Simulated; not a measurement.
# VO3La, r2SCAN: a self-consistent calculation at fixed positions

Program: an electronic-structure code (development build), plane waves with its own PAW datasets. The cell is a known structure type with other elements put in, at an estimated volume. It was generated, and needn't be a real material.

## Input

Lengths are in Å, energies in eV and positions fractional. Keys for the starting density, mixing and convergence are left out.

```yaml
crystal:
  lattice:
    - [3.97040265, 0.0, 0.0]
    - [0.0, 3.97040265, 0.0]
    - [0.0, 0.0, 3.97040265]
  atoms:
    - { symbol: V, position: [0.0, 0.0, 0.0], spin: 2.0 }
    - { symbol: O, position: [0.5, 0.0, 0.0] }
    - { symbol: O, position: [0.0, 0.5, 0.0] }
    - { symbol: O, position: [0.0, 0.0, 0.5] }
    - { symbol: La, position: [0.5, 0.5, 0.5] }
kpoints:
  mp_grid: { grid: [5, 5, 5], shift: [0.0, 0.0, 0.0] }
magnetization:
  spin_polarized: true
scf:
  occupations: { method: fermi_dirac, width: 0.0111 }
hamiltonian:
  pseudopotentials: { kind: paw }
  xc: r2scan
basis:
  ecutwfc: 500
```

## Result

- Free energy: -10895.6904 eV per cell, -2179.1381 eV per atom (its zero depends on the PAW datasets)
- Energy extrapolated to zero smearing: -10895.6896 eV per cell
- Valence electrons: 42
- k-points at the start of the run: 63 (the crystal's symmetry wasn't imposed)
- Spin: collinear
- Total spin moment of the cell: about 2.0 μB

Electrons near each atom are the smooth valence density's integral over a sphere (radii in Å: V 1.40, O 0.95, La 1.40). The spheres may overlap, only waves up to 11 Å⁻¹ are summed, and the values aren't ionic charges. The spin moments are the program's own, from other spheres that don't overlap.

| Atom | Electrons | Spin moment, μB |
|---|---|---|
| V 1 | 13.05 | 1.45 |
| O 2 | 5.75 | 0.00 |
| O 3 | 5.75 | 0.03 |
| O 4 | 5.75 | 0.00 |
| La 5 | 8.02 | 0.05 |

Long-wave Fourier components of the smooth valence density, as the integral over the cell of the density times exp(-iG·r), in electrons:

| h k l | d, Å | Re | Im |
|---|---|---|---|
| 0 0 1 | 3.970 | 9.16 | 0.00 |
| 0 1 0 | 3.970 | 9.09 | 0.00 |
| 1 0 0 | 3.970 | 9.16 | 0.00 |
| 0 1 1 | 2.808 | 7.06 | 0.00 |
| 0 1 -1 | 2.808 | 7.06 | 0.00 |
| 1 0 1 | 2.808 | 7.08 | 0.00 |
| 1 0 -1 | 2.808 | 7.08 | 0.00 |
| 1 1 0 | 2.808 | 7.06 | 0.00 |
| 1 -1 0 | 2.808 | 7.06 | 0.00 |
| 1 1 1 | 2.292 | -6.46 | 0.00 |
| 1 1 -1 | 2.292 | -6.46 | 0.00 |
| 1 -1 1 | 2.292 | -6.46 | 0.00 |
| 1 -1 -1 | 2.292 | -6.46 | 0.00 |
| 0 0 2 | 1.985 | 16.1 | 0.00 |

This state isn't known to be the ground state.
